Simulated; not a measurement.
# Ga4Sr4Sn4, PBE: a self-consistent calculation at fixed positions

Program: an electronic-structure code (development build), plane waves with its own PAW datasets. The cell is strained, with displaced atoms. It was generated, and needn't be a real material.

## Input

Lengths are in Å, energies in eV and positions fractional. Keys for the starting density, mixing and convergence are left out.

```yaml
crystal:
  lattice:
    - [4.572056, 0.034786, -0.137331]
    - [-2.255902, 3.891026, 0.015863]
    - [-0.56308, -0.24999, 18.571525]
  atoms:
    - { symbol: Ga, position: [0.32885, 0.703965, 0.152813] }
    - { symbol: Ga, position: [0.630899, 0.30081, 0.669678] }
    - { symbol: Ga, position: [0.39624, 0.650623, 0.345792] }
    - { symbol: Ga, position: [0.682475, 0.364446, 0.831813] }
    - { symbol: Sr, position: [0.983115, 0.003493, 0.019467] }
    - { symbol: Sr, position: [0.044153, 0.093152, 0.498976] }
    - { symbol: Sn, position: [0.361531, 0.699358, 0.619128] }
    - { symbol: Sn, position: [0.607679, 0.31441, 0.109887] }
    - { symbol: Sn, position: [0.395514, 0.669269, 0.89208] }
    - { symbol: Sn, position: [0.598853, 0.351262, 0.384409] }
    - { symbol: Sr, position: [0.957417, 0.990022, 0.264644] }
    - { symbol: Sr, position: [0.044342, 0.021429, 0.748579] }
kpoints:
  mp_grid: { grid: [5, 5, 1], shift: [0.5, 0.0, 0.0] }
magnetization:
  spin_polarized: false
scf:
  occupations: { method: fermi_dirac }
  lower_state_search: "off"
hamiltonian:
  pseudopotentials: { kind: paw }
  xc: pbe
basis:
  ecutwfc: 420
```

## Result

- Free energy: -53408.1228 eV per cell, -4450.6769 eV per atom (its zero depends on the PAW datasets)
- Energy extrapolated to zero smearing: -53408.0738 eV per cell
- Valence electrons: 148
- k-points at the start of the run: 13
- Spin: not polarised

Electrons near each atom are the smooth valence density's integral over a sphere (radii in Å: Ga 1.40, Sr 1.40, Sn 1.40). The spheres may overlap, only waves up to 11 Å⁻¹ are summed, and the values aren't ionic charges.

| Atom | Electrons |
|---|---|
| Ga 1 | 12.01 |
| Ga 2 | 12.08 |
| Ga 3 | 12.48 |
| Ga 4 | 11.99 |
| Sr 5 | 8.10 |
| Sr 6 | 8.03 |
| Sn 7 | 12.38 |
| Sn 8 | 12.43 |
| Sn 9 | 12.27 |
| Sn 10 | 12.70 |
| Sr 11 | 8.12 |
| Sr 12 | 8.17 |

Long-wave Fourier components of the smooth valence density, as its integral over the cell times exp(-iG·r), in electrons:

| h k l | d, Å | Re | Im |
|---|---|---|---|
| 0 0 1 | 18.541 | 0.10 | 0.21 |
| 0 0 2 | 9.271 | -14.1 | -0.60 |
| 0 0 3 | 6.181 | 5.22 | -10.4 |
| 0 0 4 | 4.635 | -41.5 | -3.98 |
| 1 0 0 | 3.966 | -31.4 | -1.15 |
| 1 0 -1 | 3.932 | 8.59 | 1.56 |
| 1 -1 0 | 3.918 | -2.56 | 0.91 |
| 0 1 0 | 3.907 | -13.9 | -2.16 |
| 1 -1 -1 | 3.863 | -11.7 | 3.86 |
| 0 1 -1 | 3.844 | -8.23 | 4.58 |
| 1 0 1 | 3.828 | -6.08 | 3.95 |
| 1 -1 1 | 3.804 | 4.53 | -6.91 |
| 0 1 1 | 3.803 | 8.74 | 2.85 |
| 1 0 -2 | 3.736 | 11.6 | -1.51 |

This state isn't known to be the ground state.
